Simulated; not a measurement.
# Na4I4, r2SCAN with spin-orbit coupling: a self-consistent calculation at fixed positions

Program: an electronic-structure code (development build), plane waves with its own PAW datasets. The cell is strained, with displaced atoms. It was generated, and needn't be a real material.

## Input

Lengths are in Å, energies in eV and positions fractional. Keys for the starting density, mixing and convergence are left out.

```yaml
crystal:
  lattice:
    - [-6.305809, -0.000805, -0.002681]
    - [0.002681, -0.003417, 6.295252]
    - [3.155049, 6.293868, 3.145549]
  atoms:
    - { symbol: Na, position: [0.072443, 0.998208, 0.034049] }
    - { symbol: Na, position: [0.484647, 0.505805, 0.976539] }
    - { symbol: Na, position: [0.772093, 0.763589, 0.519669] }
    - { symbol: Na, position: [0.284234, 0.258981, 0.496391] }
    - { symbol: I, position: [0.766036, 0.234872, 0.505803] }
    - { symbol: I, position: [0.233647, 0.763075, 0.44654] }
    - { symbol: I, position: [0.986076, 0.521572, 0.998064] }
    - { symbol: I, position: [0.484492, 0.008923, 0.001732] }
kpoints:
  mp_grid: { grid: [3, 3, 3], shift: [0.5, 0.5, 0.5] }
magnetization:
  noncollinear: true
  spin_orbit: true
scf:
  occupations: { method: fermi_dirac, width: 0.0352 }
hamiltonian:
  pseudopotentials: { kind: paw_fr }
  xc: r2scan
basis:
  ecutwfc: 500
```

## Result

- Free energy: -36029.3083 eV per cell, -4503.6635 eV per atom (its zero depends on the PAW datasets)
- Energy extrapolated to zero smearing: -36029.3083 eV per cell
- Valence electrons: 104
- k-points at the start of the run: 14
- Spin: spinor wavefunctions, with every site's spin moment under 0.01 μB

Electrons near each atom are the smooth valence density's integral over a sphere (radii in Å: Na 1.40, I 1.40). The spheres may overlap, only waves up to 11 Å⁻¹ are summed, and the values aren't ionic charges.

| Atom | Electrons |
|---|---|
| Na 1 | 8.40 |
| Na 2 | 8.19 |
| Na 3 | 8.24 |
| Na 4 | 8.22 |
| I 5 | 15.18 |
| I 6 | 15.21 |
| I 7 | 15.19 |
| I 8 | 15.20 |

Long-wave Fourier components of the smooth valence density, as its integral over the cell times exp(-iG·r), in electrons:

| h k l | d, Å | Re | Im |
|---|---|---|---|
| 0 0 1 | 6.295 | 0.64 | -4.09 |
| 1 0 -1 | 5.639 | 4.01 | -2.59 |
| 1 0 0 | 5.638 | 1.60 | -4.28 |
| 0 1 0 | 5.633 | 2.95 | 1.51 |
| 0 1 1 | 5.628 | 1.40 | -1.05 |
| 1 -1 -1 | 4.457 | 0.06 | -10.2 |
| 1 1 0 | 4.453 | -0.25 | 1.20 |
| 1 -1 0 | 3.639 | -18.8 | -8.09 |
| 1 1 -1 | 3.637 | -18.6 | -1.65 |
| 1 -1 -2 | 3.637 | -17.2 | 1.09 |
| 1 1 1 | 3.634 | -20.2 | -10.7 |
| 1 0 -2 | 3.494 | -8.25 | 2.52 |
| 0 1 -1 | 3.494 | -5.28 | 4.88 |
| 1 0 1 | 3.493 | -8.23 | -6.80 |

This state isn't known to be the ground state.
